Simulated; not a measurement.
# TmS2Rb, PBE: a self-consistent calculation at fixed positions

Program: an electronic-structure code (development build), plane waves with its own PAW datasets. The cell is strained, with displaced atoms. It was generated, and needn't be a real material.

## Input

Lengths are in Å, energies in eV and positions fractional. Keys for the starting density, mixing and convergence are left out.

```yaml
crystal:
  lattice:
    - [2.038483, -3.46417, 0.006395]
    - [-2.051167, 1.133414, 7.584915]
    - [-2.052176, -3.472075, 0.010682]
  atoms:
    - { symbol: Tm, position: [0.012594, 0.505339, 0.473325], spin: 2.0 }
    - { symbol: S, position: [0.461924, 0.690513, 0.759916] }
    - { symbol: S, position: [0.543714, 0.315335, 0.229762] }
    - { symbol: Rb, position: [0.021321, 0.010295, 0.967955] }
kpoints:
  mp_grid: { grid: [5, 3, 5], shift: [0.5, 0.5, 0.0] }
magnetization:
  spin_polarized: true
scf:
  occupations: { method: fermi_dirac }
hamiltonian:
  pseudopotentials: { kind: paw }
  xc: pbe
basis:
  ecutwfc: 420
```

## Result

- Free energy: -17989.7473 eV per cell, -4497.4368 eV per atom (its zero depends on the PAW datasets)
- Energy extrapolated to zero smearing: -17989.6539 eV per cell
- Valence electrons: 44
- k-points at the start of the run: 38
- Spin: collinear
- Total spin moment of the cell: about 1.9 μB

Electrons near each atom are the smooth valence density's integral over a sphere (radii in Å: Tm 1.40, S 1.32, Rb 1.40). The spheres may overlap, only waves up to 11 Å⁻¹ are summed, and the values aren't ionic charges. The spin moments are the program's own, from other spheres that don't overlap.

| Atom | Electrons | Spin moment, μB |
|---|---|---|
| Tm 1 | 20.76 | 1.69 |
| S 2 | 5.36 | 0.09 |
| S 3 | 5.37 | 0.09 |
| Rb 4 | 7.49 | 0.00 |

Long-wave Fourier components of the smooth valence density, as its integral over the cell times exp(-iG·r), in electrons:

| h k l | d, Å | Re | Im |
|---|---|---|---|
| 0 1 0 | 7.585 | -17.7 | 0.29 |
| 0 2 0 | 3.793 | 17.5 | -1.67 |
| 0 0 1 | 3.486 | -11.2 | -1.81 |
| 1 -1 0 | 3.476 | -11.0 | 0.43 |
| 1 0 1 | 3.431 | -10.7 | -1.14 |
| 0 1 1 | 3.375 | 15.1 | 2.81 |
| 1 0 0 | 3.361 | 15.1 | -1.85 |
| 1 -1 1 | 3.313 | 14.9 | 2.43 |
| 0 1 -1 | 2.993 | 24.1 | -4.45 |
| 1 -2 0 | 2.991 | 24.4 | -0.12 |
| 1 1 1 | 2.968 | 24.2 | 0.85 |
| 0 2 1 | 2.795 | -8.20 | -1.26 |
| 1 1 0 | 2.784 | -8.40 | 0.85 |
| 1 -2 1 | 2.752 | -8.44 | -1.46 |

This state isn't known to be the ground state. An open f shell has many self-consistent states, and a run often ends in a higher one.
